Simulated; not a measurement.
# In2O2Br2, r2SCAN: a self-consistent calculation at fixed positions

Program: an electronic-structure code (development build), plane waves with its own PAW datasets. The cell is a known structure type with other elements put in, at an estimated volume. It was generated, and needn't be a real material.

## Input

Lengths are in Å, energies in eV and positions fractional. Keys for the starting density, mixing and convergence are left out.

```yaml
crystal:
  lattice:
    - [3.755245, 0.0, 0.0]
    - [0.0, 3.755245, 0.0]
    - [0.0, 0.0, 7.769142]
  atoms:
    - { symbol: In, position: [0.0, 0.5, 0.153] }
    - { symbol: In, position: [0.5, 0.0, 0.847] }
    - { symbol: O, position: [0.0, 0.0, 0.0] }
    - { symbol: O, position: [0.5, 0.5, 0.0] }
    - { symbol: Br, position: [0.0, 0.5, 0.65] }
    - { symbol: Br, position: [0.5, 0.0, 0.35] }
kpoints:
  mp_grid: { grid: [5, 5, 3], shift: [0.5, 0.5, 0.0] }
magnetization:
  spin_polarized: false
scf:
  occupations: { method: fermi_dirac }
  lower_state_search: "off"
hamiltonian:
  pseudopotentials: { kind: paw }
  xc: r2scan
basis:
  ecutwfc: 500
```

## Result

- Free energy: -17948.4052 eV per cell, -2991.4009 eV per atom (its zero depends on the PAW datasets)
- Energy extrapolated to zero smearing: -17948.4029 eV per cell
- Valence electrons: 52
- k-points at the start of the run: 12
- Spin: not polarised

Electrons near each atom are the smooth valence density's integral over a sphere (radii in Å: In 1.40, O 0.95, Br 1.40). The spheres may overlap, only waves up to 11 Å⁻¹ are summed, and the values aren't ionic charges.

| Atom | Electrons |
|---|---|
| In 1 | 11.28 |
| In 2 | 11.28 |
| O 3 | 5.71 |
| O 4 | 5.71 |
| Br 5 | 6.08 |
| Br 6 | 6.08 |

Long-wave Fourier components of the smooth valence density, as the integral over the cell of the density times exp(-iG·r), in electrons:

| h k l | d, Å | Re | Im |
|---|---|---|---|
| 0 0 1 | 7.769 | 17.8 | 0.00 |
| 0 0 2 | 3.885 | 1.68 | 0.00 |
| 0 1 1 | 3.381 | 0.00 | 7.70 |
| 0 1 -1 | 3.381 | 0.00 | -7.70 |
| 1 0 1 | 3.381 | 0.00 | -7.70 |
| 1 0 -1 | 3.381 | 0.00 | 7.70 |
| 0 1 2 | 2.700 | 0.00 | 17.2 |
| 0 1 -2 | 2.700 | 0.00 | -17.2 |
| 1 0 2 | 2.700 | 0.00 | -17.2 |
| 1 0 -2 | 2.700 | 0.00 | 17.2 |
| 1 1 0 | 2.655 | -9.48 | 0.00 |
| 1 -1 0 | 2.655 | -9.48 | 0.00 |
| 0 0 3 | 2.590 | -0.76 | 0.00 |
| 1 1 1 | 2.513 | 2.87 | 0.00 |

This state isn't known to be the ground state.
